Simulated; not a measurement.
# Rb4Sn4H8, PBE: a self-consistent calculation at fixed positions

Program: an electronic-structure code (development build), plane waves with its own PAW datasets. The cell is a known structure type with other elements put in, then strained and with its atoms displaced. It was generated, and needn't be a real material.

## Input

Lengths are in Å, energies in eV and positions fractional. Keys for the starting density, mixing and convergence are left out.

```yaml
crystal:
  lattice:
    - [7.333054, -0.227512, -0.015215]
    - [-0.136863, 4.602017, -0.126549]
    - [-0.019488, -0.26944, 9.761672]
  atoms:
    - { symbol: Rb, position: [0.389568, 0.251665, 0.172383] }
    - { symbol: Rb, position: [0.112928, 0.749034, 0.672278] }
    - { symbol: Rb, position: [0.881666, 0.252421, 0.326024] }
    - { symbol: Rb, position: [0.624518, 0.751131, 0.829464] }
    - { symbol: Sn, position: [0.436834, 0.240531, 0.534887] }
    - { symbol: Sn, position: [0.064303, 0.751766, 0.036619] }
    - { symbol: Sn, position: [0.935368, 0.252079, 0.965595] }
    - { symbol: Sn, position: [0.564255, 0.749683, 0.464389] }
    - { symbol: H, position: [0.225304, 0.242273, 0.485714] }
    - { symbol: H, position: [0.277328, 0.751837, 0.979682] }
    - { symbol: H, position: [0.722782, 0.24423, 0.022275] }
    - { symbol: H, position: [0.775843, 0.752824, 0.521086] }
    - { symbol: H, position: [0.102224, 0.752185, 0.206267] }
    - { symbol: H, position: [0.396521, 0.245609, 0.706967] }
    - { symbol: H, position: [0.606284, 0.753493, 0.297087] }
    - { symbol: H, position: [0.895004, 0.249906, 0.792751] }
kpoints:
  mp_grid: { grid: [3, 4, 2], shift: [0.0, 0.5, 0.5] }
magnetization:
  spin_polarized: false
scf:
  occupations: { method: fermi_dirac }
  lower_state_search: "off"
hamiltonian:
  pseudopotentials: { kind: paw }
  xc: pbe
basis:
  ecutwfc: 420
```

## Result

- Free energy: -37287.0545 eV per cell, -2330.4409 eV per atom (its zero depends on the PAW datasets)
- Energy extrapolated to zero smearing: -37286.9403 eV per cell
- Valence electrons: 100
- k-points at the start of the run: 12
- Spin: not polarised

Electrons near each atom are the smooth valence density's integral over a sphere (radii in Å: Rb 1.40, Sn 1.40, H 0.66). The spheres may overlap, only waves up to 11 Å⁻¹ are summed, and the values aren't ionic charges.

| Atom | Electrons |
|---|---|
| Rb 1 | 7.48 |
| Rb 2 | 7.48 |
| Rb 3 | 7.48 |
| Rb 4 | 7.48 |
| Sn 5 | 12.79 |
| Sn 6 | 12.79 |
| Sn 7 | 12.78 |
| Sn 8 | 12.80 |
| H 9 | 0.72 |
| H 10 | 0.70 |
| H 11 | 0.70 |
| H 12 | 0.71 |
| H 13 | 0.68 |
| H 14 | 0.67 |
| H 15 | 0.69 |
| H 16 | 0.67 |

Long-wave Fourier components of the smooth valence density, as its integral over the cell times exp(-iG·r), in electrons:

| h k l | d, Å | Re | Im |
|---|---|---|---|
| 0 0 1 | 9.750 | 0.12 | -0.28 |
| 1 0 0 | 7.323 | 0.06 | 0.82 |
| 1 0 -1 | 5.874 | 33.2 | -0.20 |
| 1 0 1 | 5.837 | 33.1 | 0.57 |
| 0 0 2 | 4.875 | 26.4 | -0.26 |
| 0 1 0 | 4.590 | 0.57 | 0.01 |
| 0 1 -1 | 4.245 | 7.96 | -0.26 |
| 1 0 -2 | 4.071 | 19.1 | 0.09 |
| 0 1 1 | 4.067 | -8.63 | 0.17 |
| 1 0 2 | 4.046 | -19.6 | -0.49 |
| 1 -1 0 | 4.000 | -0.63 | -0.81 |
| 1 1 0 | 3.787 | -0.63 | 0.17 |
| 1 -1 1 | 3.760 | -11.0 | 0.48 |
| 2 0 0 | 3.662 | 26.4 | -0.08 |

This state isn't known to be the ground state.
